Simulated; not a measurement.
# SnF2Cu2H4, a composed functional: a self-consistent calculation at fixed positions

Program: an electronic-structure code (development build), plane waves with its own PAW datasets. The cell is a known structure type with other elements put in, at an estimated volume. It was generated, and needn't be a real material.

## Input

Lengths are in Å, energies in eV and positions fractional. Keys for the starting density, mixing and convergence are left out.

```yaml
crystal:
  lattice:
    - [0.0, 3.41024478, 0.0]
    - [5.61235675, -1.70512239, 0.0]
    - [1.43303132, 0.0, -5.09375372]
  atoms:
    - { symbol: Sn, position: [0.0, 0.0, 0.0] }
    - { symbol: F, position: [0.8812, 0.7624, 0.7537] }
    - { symbol: F, position: [0.1188, 0.2376, 0.2463] }
    - { symbol: Cu, position: [0.6067, 0.2134, 0.7706] }
    - { symbol: Cu, position: [0.3933, 0.7866, 0.2294] }
    - { symbol: H, position: [0.61, 0.22, 0.566] }
    - { symbol: H, position: [0.39, 0.78, 0.434] }
    - { symbol: H, position: [0.701, 0.402, 0.7762] }
    - { symbol: H, position: [0.299, 0.598, 0.2238] }
kpoints:
  mp_grid: { grid: [6, 4, 4], shift: [0.5, 0.5, 0.0] }
magnetization:
  spin_polarized: false
scf:
  occupations: { method: gaussian, width: 0.0724 }
  lower_state_search: "off"
hamiltonian:
  pseudopotentials: { kind: paw }
  xc: { exchange: pbe, correlation: lyp }
basis:
  ecutwfc: 420
```

## Result

- Free energy: -20933.6484 eV per cell, -2325.9609 eV per atom (its zero depends on the PAW datasets)
- Energy extrapolated to zero smearing: -20933.6442 eV per cell
- Valence electrons: 70
- k-points at the start of the run: 48
- Spin: not polarised

Electrons near each atom are the smooth valence density's integral over a sphere (radii in Å: Sn 1.40, F 0.96, Cu 1.40, H 0.66). The spheres may overlap, only waves up to 11 Å⁻¹ are summed, and the values aren't ionic charges.

| Atom | Electrons |
|---|---|
| Sn 1 | 12.98 |
| F 2 | 6.64 |
| F 3 | 6.64 |
| Cu 4 | 19.92 |
| Cu 5 | 19.92 |
| H 6 | 1.29 |
| H 7 | 1.29 |
| H 8 | 1.31 |
| H 9 | 1.31 |

Long-wave Fourier components of the smooth valence density, as its integral over the cell times exp(-iG·r), in electrons:

| h k l | d, Å | Re | Im |
|---|---|---|---|
| 0 1 0 | 5.403 | 19.1 | 0.00 |
| 0 0 1 | 5.094 | 14.4 | 0.00 |
| 0 1 1 | 4.339 | 31.7 | 0.00 |
| 0 1 -1 | 3.288 | -9.70 | 0.00 |
| 1 0 0 | 3.252 | -7.96 | 0.00 |
| 1 -1 0 | 3.252 | -7.96 | 0.00 |
| 1 0 1 | 2.848 | -20.3 | 0.00 |
| 1 -1 -1 | 2.848 | -20.3 | 0.00 |
| 0 2 1 | 2.709 | 14.8 | 0.00 |
| 0 2 0 | 2.701 | -28.2 | 0.00 |
| 1 0 -1 | 2.645 | 30.5 | 0.00 |
| 1 -1 1 | 2.645 | 30.5 | 0.00 |
| 0 1 2 | 2.590 | 7.14 | 0.00 |
| 0 0 2 | 2.547 | -28.9 | 0.00 |

This state isn't known to be the ground state.
